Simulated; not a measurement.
# Zr4Cu2S8, a composed functional +U: a self-consistent calculation at fixed positions

Program: an electronic-structure code (development build), plane waves with its own PAW datasets. The cell is strained, with displaced atoms. It was generated, and needn't be a real material.

## Input

Lengths are in Å, energies in eV and positions fractional. Keys for the starting density, mixing and convergence are left out.

```yaml
crystal:
  lattice:
    - [0.055997, 5.029872, 4.995065]
    - [5.125278, -0.15233, 5.203392]
    - [4.962242, 5.075164, 0.010706]
  atoms:
    - { symbol: Zr, position: [0.625378, 0.625586, 0.629979] }
    - { symbol: Zr, position: [0.118007, 0.627928, 0.628003] }
    - { symbol: Zr, position: [0.625048, 0.622708, 0.124012] }
    - { symbol: Zr, position: [0.623095, 0.128864, 0.627176] }
    - { symbol: Cu, position: [0.001017, 0.989762, 0.007535] }
    - { symbol: Cu, position: [0.247163, 0.253095, 0.251583] }
    - { symbol: S, position: [0.377043, 0.372573, 0.375422] }
    - { symbol: S, position: [0.366078, 0.879509, 0.871463] }
    - { symbol: S, position: [0.368798, 0.375088, 0.879381] }
    - { symbol: S, position: [0.875346, 0.381759, 0.871668] }
    - { symbol: S, position: [0.86284, 0.379695, 0.383073] }
    - { symbol: S, position: [0.877092, 0.876577, 0.866257] }
    - { symbol: S, position: [0.378642, 0.869989, 0.375802] }
    - { symbol: S, position: [0.872193, 0.874441, 0.377926] }
kpoints:
  mp_grid: { grid: [3, 3, 3], shift: [0.0, 0.5, 0.0] }
magnetization:
  spin_polarized: false
scf:
  occupations: { method: methfessel_paxton, width: 0.0989 }
  lower_state_search: "off"
hamiltonian:
  pseudopotentials: { kind: paw }
  xc: { exchange: r2scan, correlation: pbe }
  hubbard:
    projectors: all-electron-ortho-atomic
    sites: [{ species: Cu, l: d, u_eff: 2.29 }]
basis:
  ecutwfc: 500
```

## Result

- Free energy: -37307.6603 eV per cell, -2664.8329 eV per atom (its zero depends on the PAW datasets)
- Energy extrapolated to zero smearing: -37307.6590 eV per cell
- Valence electrons: 134
- k-points at the start of the run: 14
- Spin: not polarised

Electrons near each atom are the smooth valence density's integral over a sphere (radii in Å: Zr 1.40, Cu 1.40, S 1.32). The spheres may overlap, only waves up to 11 Å⁻¹ are summed, and the values aren't ionic charges.

| Atom | Electrons |
|---|---|
| Zr 1 | 10.14 |
| Zr 2 | 10.16 |
| Zr 3 | 10.12 |
| Zr 4 | 10.07 |
| Cu 5 | 19.09 |
| Cu 6 | 19.02 |
| S 7 | 5.66 |
| S 8 | 5.70 |
| S 9 | 5.66 |
| S 10 | 5.63 |
| S 11 | 5.69 |
| S 12 | 5.67 |
| S 13 | 5.59 |
| S 14 | 5.69 |

Eigenvalues of the Hubbard occupation matrices (for one spin):

- Cu 5 3d: 0.97 0.97 0.97 0.99 0.99
- Cu 6 3d: 0.97 0.97 0.97 0.99 0.99

Long-wave Fourier components of the smooth valence density, as its integral over the cell times exp(-iG·r), in electrons:

| h k l | d, Å | Re | Im |
|---|---|---|---|
| 0 1 0 | 6.066 | 3.21 | -2.66 |
| 1 1 1 | 5.831 | 4.44 | 3.90 |
| 0 0 1 | 5.810 | 3.80 | -3.89 |
| 1 0 0 | 5.744 | 4.53 | -3.91 |
| 1 0 1 | 5.125 | -0.18 | -0.99 |
| 1 1 0 | 5.088 | -0.09 | 1.00 |
| 0 1 1 | 5.011 | -0.54 | 0.71 |
| 0 1 -1 | 3.681 | 31.4 | 1.48 |
| 1 2 1 | 3.649 | 31.4 | 1.52 |
| 1 -1 0 | 3.619 | 31.3 | -1.89 |
| 1 1 2 | 3.548 | 31.1 | -1.11 |
| 2 1 1 | 3.544 | 31.1 | -0.43 |
| 1 0 -1 | 3.496 | 30.9 | -0.25 |
| 1 -1 1 | 3.145 | 24.4 | -25.1 |

This state isn't known to be the ground state.
